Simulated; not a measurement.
# Sn2S2Ni3, a composed functional: a self-consistent calculation at fixed positions

Program: an electronic-structure code (development build), plane waves with its own PAW datasets. The cell is strained, with displaced atoms. It was generated, and needn't be a real material.

## Input

Lengths are in Å, energies in eV and positions fractional. Keys for the starting density, mixing and convergence are left out.

```yaml
crystal:
  lattice:
    - [2.770667, 1.586321, 4.485243]
    - [-2.822941, 1.62137, 4.505142]
    - [0.004216, -3.201278, 4.492892]
  atoms:
    - { symbol: Sn, position: [0.497036, 0.480111, 0.515648] }
    - { symbol: S, position: [0.27508, 0.18222, 0.204579] }
    - { symbol: S, position: [0.781104, 0.776715, 0.812822] }
    - { symbol: Ni, position: [0.477516, 0.515233, 0.028799] }
    - { symbol: Ni, position: [0.006725, 0.47654, 0.477982] }
    - { symbol: Ni, position: [0.509946, 0.023957, 0.454195] }
    - { symbol: Sn, position: [0.967743, 0.016518, 0.013601] }
kpoints:
  mp_grid: { grid: [4, 4, 4], shift: [0.5, 0.5, 0.0] }
magnetization:
  spin_polarized: false
scf:
  occupations: { method: fermi_dirac }
  lower_state_search: "off"
hamiltonian:
  pseudopotentials: { kind: paw }
  xc:
    exchange: { pbe: { weight: 1.0, kappa: 0.481, mu: 0.1356 } }
    correlation: pbesol
basis:
  ecutwfc: 420
```

## Result

- Free energy: -31108.9594 eV per cell, -4444.1371 eV per atom (its zero depends on the PAW datasets)
- Energy extrapolated to zero smearing: -31108.8969 eV per cell
- Valence electrons: 94
- k-points at the start of the run: 32
- Spin: not polarised

Electrons near each atom are the smooth valence density's integral over a sphere (radii in Å: Sn 1.40, S 1.32, Ni 1.38). The spheres may overlap, only waves up to 11 Å⁻¹ are summed, and the values aren't ionic charges.

| Atom | Electrons |
|---|---|
| Sn 1 | 12.15 |
| S 2 | 5.72 |
| S 3 | 5.27 |
| Ni 4 | 17.93 |
| Ni 5 | 17.68 |
| Ni 6 | 18.12 |
| Sn 7 | 12.20 |

Long-wave Fourier components of the smooth valence density, as its integral over the cell times exp(-iG·r), in electrons:

| h k l | d, Å | Re | Im |
|---|---|---|---|
| 0 1 0 | 4.582 | -13.3 | -5.30 |
| 0 0 1 | 4.525 | -12.4 | -9.51 |
| 1 0 0 | 4.520 | -15.6 | 0.03 |
| 1 1 1 | 4.494 | 41.5 | 3.01 |
| 1 0 1 | 3.930 | -2.53 | 4.50 |
| 0 1 1 | 3.925 | -1.40 | 4.34 |
| 1 1 0 | 3.914 | -2.14 | 5.02 |
| 1 -1 0 | 2.797 | 5.71 | 4.55 |
| 0 1 -1 | 2.795 | 7.57 | 7.00 |
| 1 2 1 | 2.779 | 5.79 | -2.37 |
| 1 0 -1 | 2.765 | 5.85 | -3.83 |
| 1 1 2 | 2.758 | 5.47 | -15.0 |
| 2 1 1 | 2.753 | 4.75 | 3.49 |
| 1 -1 1 | 2.389 | 35.0 | 7.12 |

This state isn't known to be the ground state.
